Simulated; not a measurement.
# Yb2Mn4Sb4, PBE: a self-consistent calculation at fixed positions

Program: an electronic-structure code (development build), plane waves with its own PAW datasets. The cell is disordered. It was generated, and needn't be a real material.

## Input

Lengths are in Å, energies in eV and positions fractional. Keys for the starting density, mixing and convergence are left out.

```yaml
crystal:
  lattice:
    - [6.007203, -0.478058, 0.583088]
    - [-0.126881, 6.641995, 0.51869]
    - [-0.306966, 0.50281, 7.108152]
  atoms:
    - { symbol: Yb, position: [0.173513, 0.5914, 0.519484] }
    - { symbol: Yb, position: [0.010891, 0.182189, 0.275591] }
    - { symbol: Mn, position: [0.527717, 0.361186, 0.296414] }
    - { symbol: Mn, position: [0.574272, 0.947077, 0.483372] }
    - { symbol: Mn, position: [0.33093, 0.383284, 0.925486] }
    - { symbol: Mn, position: [0.975131, 0.820402, 0.014794] }
    - { symbol: Sb, position: [0.815395, 0.211093, 0.858215] }
    - { symbol: Sb, position: [0.715109, 0.627849, 0.747563] }
    - { symbol: Sb, position: [0.437678, 0.885019, 0.108745] }
    - { symbol: Sb, position: [0.21063, 0.081043, 0.684914] }
kpoints:
  mp_grid: { grid: [3, 3, 3], shift: [0.0, 0.5, 0.5] }
magnetization:
  spin_polarized: false
scf:
  occupations: { method: fermi_dirac }
  lower_state_search: "off"
hamiltonian:
  pseudopotentials: { kind: paw }
  xc: pbe
basis:
  ecutwfc: 420
```

## Result

- Free energy: -69112.6102 eV per cell, -6911.2610 eV per atom (its zero depends on the PAW datasets)
- Energy extrapolated to zero smearing: -69112.0700 eV per cell
- Valence electrons: 168
- k-points at the start of the run: 14
- Spin: not polarised

Electrons near each atom are the smooth valence density's integral over a sphere (radii in Å: Yb 1.40, Mn 1.40, Sb 1.40). The spheres may overlap, only waves up to 11 Å⁻¹ are summed, and the values aren't ionic charges.

| Atom | Electrons |
|---|---|
| Yb 1 | 21.93 |
| Yb 2 | 21.96 |
| Mn 3 | 13.87 |
| Mn 4 | 14.04 |
| Mn 5 | 13.99 |
| Mn 6 | 13.97 |
| Sb 7 | 13.00 |
| Sb 8 | 13.05 |
| Sb 9 | 12.90 |
| Sb 10 | 13.06 |

Long-wave Fourier components of the smooth valence density, as its integral over the cell times exp(-iG·r), in electrons:

| h k l | d, Å | Re | Im |
|---|---|---|---|
| 0 0 1 | 7.040 | -3.63 | -1.18 |
| 0 1 0 | 6.557 | 6.02 | -11.8 |
| 1 0 0 | 6.018 | 6.05 | -14.7 |
| 0 1 1 | 5.215 | -5.38 | -15.3 |
| 1 0 1 | 4.721 | -0.52 | 12.5 |
| 1 -1 0 | 4.669 | 6.52 | 15.4 |
| 0 1 -1 | 4.468 | 19.8 | 6.09 |
| 1 0 -1 | 4.440 | 6.38 | 9.73 |
| 1 1 0 | 4.231 | 3.51 | 2.45 |
| 1 -1 -1 | 4.006 | 8.35 | -18.5 |
| 1 1 1 | 3.880 | 8.95 | -14.5 |
| 1 -1 1 | 3.785 | 34.7 | -9.20 |
| 0 0 2 | 3.520 | 2.91 | 9.30 |
| 1 1 -1 | 3.417 | 13.4 | 9.96 |

This state isn't known to be the ground state.
